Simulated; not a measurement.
# Ti2Na2S4, PBE +U: a self-consistent calculation at fixed positions

Program: an electronic-structure code (development build), plane waves with its own PAW datasets. The cell is strained, with displaced atoms. It was generated, and needn't be a real material.

## Input

Lengths are in Å, energies in eV and positions fractional. Keys for the starting density, mixing and convergence are left out.

```yaml
crystal:
  lattice:
    - [5.164473, 3.070494, -0.040133]
    - [-1.744519, 3.110379, -0.100958]
    - [-1.672864, 0.847629, 7.010362]
  atoms:
    - { symbol: Ti, position: [0.001312, 0.015355, 0.996809], spin: 0.5 }
    - { symbol: Ti, position: [0.489043, 0.507367, 0.999521], spin: 0.5 }
    - { symbol: Na, position: [0.245685, 0.263694, 0.498732] }
    - { symbol: Na, position: [0.753891, 0.749269, 0.490018] }
    - { symbol: S, position: [0.138207, 0.566648, 0.815804] }
    - { symbol: S, position: [0.64342, 0.078228, 0.819331] }
    - { symbol: S, position: [0.368156, 0.906524, 0.179345] }
    - { symbol: S, position: [0.85508, 0.423243, 0.176444] }
kpoints:
  mp_grid: { grid: [3, 5, 3], shift: [0.0, 0.0, 0.0] }
magnetization:
  spin_polarized: true
scf:
  occupations: { method: tetrahedron }
hamiltonian:
  pseudopotentials: { kind: paw }
  xc: pbe
  hubbard:
    projectors: all-electron-ortho-atomic
    sites:
      - { species: Ti, l: d, u_eff: 4.16 }
      - { species: S, l: p, u_eff: 0.0 }
    v: [{ species: [Ti, S], l: [d, p], v: 1.47, r_cut: 2.73 }]
total_charge: 1
basis:
  ecutwfc: 420
```

## Result

- Free energy: -11594.9065 eV per cell, -1449.3633 eV per atom (its zero depends on the PAW datasets)
- Valence electrons: 65
- k-points at the start of the run: 23
- Spin: collinear
- Total spin moment of the cell: about 1.0 μB

Electrons near each atom are the smooth valence density's integral over a sphere (radii in Å: Ti 1.40, Na 1.40, S 1.32). The spheres may overlap, only waves up to 11 Å⁻¹ are summed, and the values aren't ionic charges. The spin moments are the program's own, from other spheres that don't overlap.

| Atom | Electrons | Spin moment, μB |
|---|---|---|
| Ti 1 | 11.15 | 0.72 |
| Ti 2 | 11.10 | 0.05 |
| Na 3 | 8.17 | 0.00 |
| Na 4 | 8.18 | 0.00 |
| S 5 | 5.50 | -0.01 |
| S 6 | 5.45 | -0.01 |
| S 7 | 5.50 | -0.01 |
| S 8 | 5.48 | -0.01 |

Long-wave Fourier components of the smooth valence density, as its integral over the cell times exp(-iG·r), in electrons:

| h k l | d, Å | Re | Im |
|---|---|---|---|
| 0 0 1 | 7.045 | 13.7 | -0.20 |
| 1 0 0 | 5.936 | 0.34 | -0.39 |
| 1 0 -1 | 4.925 | -0.99 | -0.98 |
| 1 0 1 | 4.233 | 0.23 | 0.04 |
| 0 0 2 | 3.523 | 21.4 | 1.11 |
| 0 1 0 | 3.499 | -0.85 | -0.31 |
| 0 1 1 | 3.407 | 1.48 | -0.26 |
| 1 0 -2 | 3.255 | 1.15 | -1.05 |
| 1 1 0 | 3.089 | -0.95 | -0.17 |
| 1 -1 -1 | 2.982 | 0.54 | 1.27 |
| 2 0 0 | 2.968 | -0.91 | 0.85 |
| 1 -1 0 | 2.946 | 17.8 | 2.52 |
| 1 1 1 | 2.928 | 17.4 | -0.97 |
| 0 1 -1 | 2.918 | -0.19 | -0.51 |

This state isn't known to be the ground state.
